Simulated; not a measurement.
# Zr2Ni10, r2SCAN: a self-consistent calculation at fixed positions

Program: an electronic-structure code (development build), plane waves with its own PAW datasets. The cell is strained, with displaced atoms. It was generated, and needn't be a real material.

## Input

Lengths are in Å, energies in eV and positions fractional. Keys for the starting density, mixing and convergence are left out.

```yaml
crystal:
  lattice:
    - [-3.431563, 0.013077, 3.423524]
    - [3.50061, -0.041032, 3.49257]
    - [-0.054108, 6.945355, -0.027955]
  atoms:
    - { symbol: Zr, position: [0.015952, 0.999149, 0.015557] }
    - { symbol: Zr, position: [0.457854, 0.541442, 0.519128] }
    - { symbol: Ni, position: [0.006997, 0.48721, 0.245115] }
    - { symbol: Ni, position: [0.529494, 0.991839, 0.765305] }
    - { symbol: Ni, position: [0.973572, 0.25984, 0.615255] }
    - { symbol: Ni, position: [0.467543, 0.725494, 0.143999] }
    - { symbol: Ni, position: [0.262009, 0.500669, 0.880907] }
    - { symbol: Ni, position: [0.763917, 0.009999, 0.372132] }
    - { symbol: Ni, position: [0.282308, 0.988294, 0.352845] }
    - { symbol: Ni, position: [0.770694, 0.512586, 0.882876] }
    - { symbol: Ni, position: [0.028468, 0.756656, 0.597145] }
    - { symbol: Ni, position: [0.483501, 0.250626, 0.113057] }
kpoints:
  mp_grid: { grid: [4, 4, 3], shift: [0.5, 0.5, 0.5] }
magnetization:
  spin_polarized: false
scf:
  occupations: { method: fermi_dirac }
  lower_state_search: "off"
hamiltonian:
  pseudopotentials: { kind: paw }
  xc: r2scan
basis:
  ecutwfc: 500
```

## Result

- Free energy: -66843.9271 eV per cell, -5570.3273 eV per atom (its zero depends on the PAW datasets)
- Energy extrapolated to zero smearing: -66843.6703 eV per cell
- Valence electrons: 204
- k-points at the start of the run: 24
- Spin: not polarised

Electrons near each atom are the smooth valence density's integral over a sphere (radii in Å: Zr 1.40, Ni 1.38). The spheres may overlap, only waves up to 11 Å⁻¹ are summed, and the values aren't ionic charges.

| Atom | Electrons |
|---|---|
| Zr 1 | 9.89 |
| Zr 2 | 9.99 |
| Ni 3 | 17.37 |
| Ni 4 | 17.32 |
| Ni 5 | 17.70 |
| Ni 6 | 18.01 |
| Ni 7 | 17.86 |
| Ni 8 | 17.81 |
| Ni 9 | 18.07 |
| Ni 10 | 17.73 |
| Ni 11 | 17.84 |
| Ni 12 | 17.88 |

Long-wave Fourier components of the smooth valence density, as its integral over the cell times exp(-iG·r), in electrons:

| h k l | d, Å | Re | Im |
|---|---|---|---|
| 0 0 1 | 6.945 | 1.93 | -6.11 |
| 0 1 0 | 4.944 | -2.56 | 3.24 |
| 1 0 0 | 4.847 | -0.49 | -5.91 |
| 0 1 -1 | 4.060 | -27.7 | 9.06 |
| 0 1 1 | 3.997 | -27.0 | -17.7 |
| 1 0 1 | 3.985 | -36.3 | 7.64 |
| 1 0 -1 | 3.965 | -21.0 | -13.1 |
| 0 0 2 | 3.472 | -12.0 | -0.22 |
| 1 -1 0 | 3.465 | -23.7 | 8.34 |
| 1 1 0 | 3.458 | -8.56 | 1.59 |
| 1 -1 1 | 3.120 | 4.05 | -6.10 |
| 1 1 -1 | 3.105 | -1.44 | 1.24 |
| 1 1 1 | 3.085 | -8.73 | -1.09 |
| 1 -1 -1 | 3.082 | 7.84 | -5.54 |

This state isn't known to be the ground state.
